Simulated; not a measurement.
# Sm2As2, r2SCAN: a self-consistent calculation at fixed positions

Program: an electronic-structure code (development build), plane waves with its own PAW datasets. The cell is a known structure type with other elements put in, at an estimated volume. It was generated, and needn't be a real material.

## Input

Lengths are in Å, energies in eV and positions fractional. Keys for the starting density, mixing and convergence are left out.

```yaml
crystal:
  lattice:
    - [5.83232146, 2.91616073, 2.91616073]
    - [2.91616073, 5.83232146, 2.91616073]
    - [2.91616073, 2.91616073, 5.83232146]
  atoms:
    - { symbol: Sm, position: [0.0, 0.0, 0.0], spin: 5.0 }
    - { symbol: Sm, position: [0.5, 0.5, 0.5], spin: -5.0 }
    - { symbol: As, position: [0.25, 0.25, 0.25] }
    - { symbol: As, position: [0.75, 0.75, 0.75] }
kpoints:
  mp_grid: { grid: [5, 5, 5], shift: [0.0, 0.0, 0.0] }
magnetization:
  spin_polarized: true
scf:
  occupations: { method: fermi_dirac }
hamiltonian:
  pseudopotentials: { kind: paw }
  xc: r2scan
basis:
  ecutwfc: 500
```

## Result

- Free energy: -26251.4919 eV per cell, -6562.8730 eV per atom (its zero depends on the PAW datasets)
- Energy extrapolated to zero smearing: -26251.4402 eV per cell
- Valence electrons: 62
- k-points at the start of the run: 63 (the crystal's symmetry wasn't imposed)
- Spin: collinear
- Total spin moment of the cell: about 0.0 μB

Electrons near each atom are the smooth valence density's integral over a sphere (radii in Å: Sm 1.40, As 1.40). The spheres may overlap, only waves up to 11 Å⁻¹ are summed, and the values aren't ionic charges. The spin moments are the program's own, from other spheres that don't overlap.

| Atom | Electrons | Spin moment, μB |
|---|---|---|
| Sm 1 | 13.71 | 5.29 |
| Sm 2 | 13.71 | -5.29 |
| As 3 | 14.32 | 0.00 |
| As 4 | 14.32 | 0.00 |

Long-wave Fourier components of the smooth valence density, as its integral over the cell times exp(-iG·r), in electrons:

| h k l | d, Å | Re | Im |
|---|---|---|---|
| 0 1 1 | 3.367 | -2.66 | 0.00 |
| 1 0 1 | 3.367 | -2.65 | 0.00 |
| 1 1 0 | 3.367 | -2.66 | 0.00 |
| 2 2 2 | 3.367 | -2.65 | 0.00 |
| 1 1 2 | 2.916 | 36.7 | 0.00 |
| 1 2 1 | 2.916 | 36.7 | 0.00 |
| 2 1 1 | 2.916 | 36.7 | 0.00 |
| 2 3 2 | 2.245 | -0.02 | 0.00 |
| 3 2 2 | 2.245 | 0.02 | 0.00 |
| 0 1 -1 | 2.062 | 25.4 | 0.00 |
| 1 0 -1 | 2.062 | 25.4 | 0.00 |
| 1 -1 0 | 2.062 | 25.4 | 0.00 |
| 2 3 3 | 2.062 | 25.4 | 0.00 |
| 3 3 2 | 2.062 | 25.4 | 0.00 |

This state isn't known to be the ground state. An open f shell has many self-consistent states, and a run often ends in a higher one.
